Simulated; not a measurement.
# Cs2Mg4Li4B4, r2SCAN: a self-consistent calculation at fixed positions

Program: an electronic-structure code (development build), plane waves with its own PAW datasets. The cell is a slab in vacuum. It was generated, and needn't be a real material.

## Input

Lengths are in Å, energies in eV and positions fractional. Keys for the starting density, mixing and convergence are left out.

```yaml
crystal:
  lattice:
    - [4.451027, 0.0, 0.0]
    - [-2.304098, -3.869733, 0.0]
    - [0.0, 0.0, 26.598184]
  atoms:
    - { symbol: Cs, position: [0.759559, 0.303931, 0.202987] }
    - { symbol: Cs, position: [0.331617, 0.601614, 0.514919] }
    - { symbol: Mg, position: [0.740576, 0.183304, 0.075258] }
    - { symbol: Mg, position: [0.407691, 0.63042, 0.385652] }
    - { symbol: Mg, position: [0.111915, 0.904508, 0.018264] }
    - { symbol: Mg, position: [0.783377, 0.288349, 0.327933] }
    - { symbol: Li, position: [0.063737, 0.923751, 0.294259] }
    - { symbol: Li, position: [0.705914, 0.290794, 0.601043] }
    - { symbol: Li, position: [0.422959, 0.5552, 0.107456] }
    - { symbol: Li, position: [0.024266, 0.951389, 0.418999] }
    - { symbol: B, position: [0.414591, 0.603823, 0.288647] }
    - { symbol: B, position: [0.008235, 0.953324, 0.596611] }
    - { symbol: B, position: [0.082738, 0.914272, 0.11586] }
    - { symbol: B, position: [0.709183, 0.26549, 0.430317] }
kpoints:
  mp_grid: { grid: [5, 5, 1], shift: [0.5, 0.0, 0.0] }
magnetization:
  spin_polarized: false
scf:
  occupations: { method: fermi_dirac }
  lower_state_search: "off"
hamiltonian:
  pseudopotentials: { kind: paw }
  xc: r2scan
basis:
  ecutwfc: 500
```

## Result

- Free energy: -20511.7498 eV per cell, -1465.1250 eV per atom (its zero depends on the PAW datasets)
- Energy extrapolated to zero smearing: -20511.5640 eV per cell
- Valence electrons: 82
- k-points at the start of the run: 13
- Spin: not polarised

Electrons near each atom are the smooth valence density's integral over a sphere (radii in Å: Cs 1.40, Mg 1.40, Li 1.40, B 1.15). The spheres may overlap, only waves up to 11 Å⁻¹ are summed, and the values aren't ionic charges.

| Atom | Electrons |
|---|---|
| Cs 1 | 6.72 |
| Cs 2 | 6.71 |
| Mg 3 | 8.91 |
| Mg 4 | 8.92 |
| Mg 5 | 8.75 |
| Mg 6 | 8.93 |
| Li 7 | 2.73 |
| Li 8 | 2.50 |
| Li 9 | 2.73 |
| Li 10 | 2.72 |
| B 11 | 2.29 |
| B 12 | 2.09 |
| B 13 | 2.27 |
| B 14 | 2.24 |

Long-wave Fourier components of the smooth valence density, as its integral over the cell times exp(-iG·r), in electrons:

| h k l | d, Å | Re | Im |
|---|---|---|---|
| 0 0 1 | 26.598 | -6.80 | -37.4 |
| 0 0 2 | 13.299 | 13.5 | -2.23 |
| 0 0 3 | 8.866 | 13.3 | -13.5 |
| 0 0 4 | 6.649 | -5.99 | -19.3 |
| 0 0 5 | 5.320 | 2.81 | -1.00 |
| 0 0 6 | 4.433 | -1.43 | -9.41 |
| 1 -1 0 | 3.892 | -12.3 | 2.96 |
| 0 1 0 | 3.870 | 0.23 | -5.07 |
| 1 -1 1 | 3.851 | 2.68 | -3.34 |
| 1 -1 -1 | 3.851 | -5.08 | -22.2 |
| 0 1 1 | 3.829 | 7.81 | 0.03 |
| 0 1 -1 | 3.829 | 20.6 | -7.16 |
| 1 0 0 | 3.824 | 1.42 | 6.39 |
| 0 0 7 | 3.800 | -4.34 | -3.98 |

This state isn't known to be the ground state.
